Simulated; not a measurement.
# K2Au2S2, BLYP: a self-consistent calculation at fixed positions

Program: an electronic-structure code (development build), plane waves with its own PAW datasets. The cell is strained, with displaced atoms. It was generated, and needn't be a real material.

## Input

Lengths are in Å, energies in eV and positions fractional. Keys for the starting density, mixing and convergence are left out.

```yaml
crystal:
  lattice:
    - [3.082011, 3.955447, 0.04555]
    - [3.156915, -4.015599, -0.057363]
    - [0.012218, -0.085477, -6.715769]
  atoms:
    - { symbol: K, position: [0.366448, 0.595267, 0.786173] }
    - { symbol: K, position: [0.628399, 0.347519, 0.224358] }
    - { symbol: Au, position: [0.016755, 0.051218, 0.994828] }
    - { symbol: Au, position: [0.940491, 0.99808, 0.480624] }
    - { symbol: S, position: [0.801941, 0.26328, 0.752248] }
    - { symbol: S, position: [0.151424, 0.785113, 0.246689] }
kpoints:
  mp_grid: { grid: [4, 4, 3], shift: [0.5, 0.0, 0.0] }
magnetization:
  spin_polarized: false
scf:
  occupations: { method: fermi_dirac }
  lower_state_search: "off"
hamiltonian:
  pseudopotentials: { kind: paw }
  xc: blyp
basis:
  ecutwfc: 420
```

## Result

- Free energy: -31257.0670 eV per cell, -5209.5112 eV per atom (its zero depends on the PAW datasets)
- Energy extrapolated to zero smearing: -31257.0670 eV per cell
- Valence electrons: 68
- k-points at the start of the run: 24
- Spin: not polarised

Electrons near each atom are the smooth valence density's integral over a sphere (radii in Å: K 1.40, Au 1.40, S 1.32). The spheres may overlap, only waves up to 11 Å⁻¹ are summed, and the values aren't ionic charges.

| Atom | Electrons |
|---|---|
| K 1 | 7.85 |
| K 2 | 7.86 |
| Au 3 | 17.96 |
| Au 4 | 17.84 |
| S 5 | 5.39 |
| S 6 | 5.43 |

Long-wave Fourier components of the smooth valence density, as the integral over the cell of the density times exp(-iG·r), in electrons:

| h k l | d, Å | Re | Im |
|---|---|---|---|
| 0 0 1 | 6.714 | 3.26 | -1.61 |
| 0 1 0 | 4.958 | 21.6 | -6.68 |
| 1 0 0 | 4.867 | 24.8 | 4.53 |
| 0 1 1 | 4.024 | -3.05 | -8.73 |
| 1 -1 0 | 3.984 | 20.5 | 6.22 |
| 1 0 -1 | 3.965 | -3.44 | -5.07 |
| 0 1 -1 | 3.953 | -1.63 | -0.79 |
| 1 0 1 | 3.917 | 2.34 | -8.90 |
| 1 -1 -1 | 3.465 | 14.2 | -1.24 |
| 1 -1 1 | 3.388 | -12.8 | -1.67 |
| 0 0 2 | 3.357 | 8.56 | 4.59 |
| 1 1 0 | 3.119 | 37.3 | 1.51 |
| 1 1 1 | 2.832 | 3.84 | -9.37 |
| 1 1 -1 | 2.825 | -0.27 | -7.21 |

This state isn't known to be the ground state.
